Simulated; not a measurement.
# Cu4S8Y4, PBE: a self-consistent calculation at fixed positions

Program: an electronic-structure code (development build), plane waves with its own PAW datasets. The cell is strained, with displaced atoms. It was generated, and needn't be a real material.

## Input

Lengths are in Å, energies in eV and positions fractional. Keys for the starting density, mixing and convergence are left out.

```yaml
crystal:
  lattice:
    - [13.759357, 0.280296, 0.03887]
    - [0.082949, 4.047318, -0.103842]
    - [0.018176, -0.164083, 6.393792]
  atoms:
    - { symbol: Cu, position: [0.444642, 0.253091, 0.387055] }
    - { symbol: Cu, position: [0.048564, 0.732309, 0.888769] }
    - { symbol: Cu, position: [0.947771, 0.236115, 0.104627] }
    - { symbol: Cu, position: [0.55871, 0.741723, 0.621078] }
    - { symbol: S, position: [0.463122, 0.257753, 0.765708] }
    - { symbol: S, position: [0.037235, 0.730674, 0.264146] }
    - { symbol: S, position: [0.959346, 0.247694, 0.747609] }
    - { symbol: S, position: [0.531548, 0.741736, 0.23859] }
    - { symbol: "Y", position: [0.133609, 0.245741, 0.495594] }
    - { symbol: "Y", position: [0.368928, 0.739174, 0.989301] }
    - { symbol: "Y", position: [0.633048, 0.246817, 0.022184] }
    - { symbol: "Y", position: [0.867687, 0.752891, 0.515236] }
    - { symbol: S, position: [0.295981, 0.260746, 0.230449] }
    - { symbol: S, position: [0.208966, 0.753024, 0.732355] }
    - { symbol: S, position: [0.794874, 0.237401, 0.266766] }
    - { symbol: S, position: [0.706048, 0.760862, 0.778521] }
kpoints:
  mp_grid: { grid: [2, 5, 3], shift: [0.5, 0.5, 0.0] }
magnetization:
  spin_polarized: false
scf:
  occupations: { method: fermi_dirac }
  lower_state_search: "off"
hamiltonian:
  pseudopotentials: { kind: paw }
  xc: pbe
basis:
  ecutwfc: 420
```

## Result

- Free energy: -49133.5366 eV per cell, -3070.8460 eV per atom (its zero depends on the PAW datasets)
- Energy extrapolated to zero smearing: -49133.5366 eV per cell
- Valence electrons: 168
- k-points at the start of the run: 15
- Spin: not polarised

Electrons near each atom are the smooth valence density's integral over a sphere (radii in Å: Cu 1.40, S 1.32, Y 1.40). The spheres may overlap, only waves up to 11 Å⁻¹ are summed, and the values aren't ionic charges.

| Atom | Electrons |
|---|---|
| Cu 1 | 18.47 |
| Cu 2 | 18.41 |
| Cu 3 | 18.50 |
| Cu 4 | 18.43 |
| S 5 | 5.42 |
| S 6 | 5.41 |
| S 7 | 5.44 |
| S 8 | 5.44 |
| Y 9 | 8.76 |
| Y 10 | 8.82 |
| Y 11 | 8.80 |
| Y 12 | 8.76 |
| S 13 | 5.42 |
| S 14 | 5.38 |
| S 15 | 5.40 |
| S 16 | 5.43 |

Long-wave Fourier components of the smooth valence density, as its integral over the cell times exp(-iG·r), in electrons:

| h k l | d, Å | Re | Im |
|---|---|---|---|
| 1 0 0 | 13.751 | 0.20 | 0.71 |
| 2 0 0 | 6.875 | 53.1 | 0.98 |
| 0 0 1 | 6.387 | 2.06 | 1.17 |
| 1 0 1 | 5.809 | 24.2 | 1.69 |
| 1 0 -1 | 5.777 | 26.4 | -0.04 |
| 2 0 1 | 4.697 | 28.8 | 1.54 |
| 2 0 -1 | 4.663 | -23.9 | 0.37 |
| 3 0 0 | 4.583 | 3.15 | 1.06 |
| 0 1 0 | 4.041 | -2.03 | -0.07 |
| 1 1 0 | 3.921 | 0.11 | 2.20 |
| 1 -1 0 | 3.834 | 2.33 | 1.87 |
| 3 0 1 | 3.737 | 43.5 | 1.10 |
| 3 0 -1 | 3.711 | 49.2 | -0.05 |
| 2 1 0 | 3.548 | 25.3 | 1.86 |

This state isn't known to be the ground state.
